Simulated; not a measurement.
# B6Sr4, PBE: a self-consistent calculation at fixed positions

Program: an electronic-structure code (development build), plane waves with its own PAW datasets. The cell is a known structure type with other elements put in, at an estimated volume. It was generated, and needn't be a real material.

## Input

Lengths are in Å, energies in eV and positions fractional. Keys for the starting density, mixing and convergence are left out.

```yaml
crystal:
  lattice:
    - [6.757565, 0.0, 0.0]
    - [0.0, 6.757565, 0.0]
    - [0.0, 0.0, 3.94373]
  atoms:
    - { symbol: B, position: [0.3714, 0.8714, 0.5] }
    - { symbol: B, position: [0.1286, 0.3714, 0.5] }
    - { symbol: B, position: [0.6286, 0.1286, 0.5] }
    - { symbol: B, position: [0.8714, 0.6286, 0.5] }
    - { symbol: B, position: [0.0, 0.0, 0.5] }
    - { symbol: B, position: [0.5, 0.5, 0.5] }
    - { symbol: Sr, position: [0.1734, 0.6734, 0.0] }
    - { symbol: Sr, position: [0.3266, 0.1734, 0.0] }
    - { symbol: Sr, position: [0.8266, 0.3266, 0.0] }
    - { symbol: Sr, position: [0.6734, 0.8266, 0.0] }
kpoints:
  mp_grid: { grid: [3, 3, 5], shift: [0.0, 0.0, 0.0] }
magnetization:
  spin_polarized: false
scf:
  occupations: { method: fermi_dirac, width: 0.0901 }
  lower_state_search: "off"
hamiltonian:
  pseudopotentials: { kind: paw }
  xc: pbe
basis:
  ecutwfc: 420
```

## Result

- Free energy: -15100.0913 eV per cell, -1510.0091 eV per atom (its zero depends on the PAW datasets)
- Energy extrapolated to zero smearing: -15099.9632 eV per cell
- Valence electrons: 58
- k-points at the start of the run: 9
- Spin: not polarised

Electrons near each atom are the smooth valence density's integral over a sphere (radii in Å: B 1.15, Sr 1.40). The spheres may overlap, only waves up to 11 Å⁻¹ are summed, and the values aren't ionic charges.

| Atom | Electrons |
|---|---|
| B 1 | 2.34 |
| B 2 | 2.34 |
| B 3 | 2.34 |
| B 4 | 2.34 |
| B 5 | 2.13 |
| B 6 | 2.13 |
| Sr 7 | 8.21 |
| Sr 8 | 8.21 |
| Sr 9 | 8.21 |
| Sr 10 | 8.21 |

Long-wave Fourier components of the smooth valence density, as its integral over the cell times exp(-iG·r), in electrons:

| h k l | d, Å | Re | Im |
|---|---|---|---|
| 1 1 0 | 4.778 | -5.91 | 0.00 |
| 1 -1 0 | 4.778 | -5.91 | 0.00 |
| 0 0 1 | 3.944 | 13.2 | 0.00 |
| 0 2 0 | 3.379 | -9.29 | 0.00 |
| 2 0 0 | 3.379 | -9.29 | 0.00 |
| 1 1 1 | 3.042 | -4.10 | 0.00 |
| 1 1 -1 | 3.042 | -4.10 | 0.00 |
| 1 -1 1 | 3.042 | -4.10 | 0.00 |
| 1 -1 -1 | 3.042 | -4.10 | 0.00 |
| 1 2 0 | 3.022 | -9.63 | 0.00 |
| 1 -2 0 | 3.022 | 9.63 | 0.00 |
| 2 1 0 | 3.022 | 9.63 | 0.00 |
| 2 -1 0 | 3.022 | -9.63 | 0.00 |
| 0 2 1 | 2.566 | -10.2 | 0.00 |

This state isn't known to be the ground state.
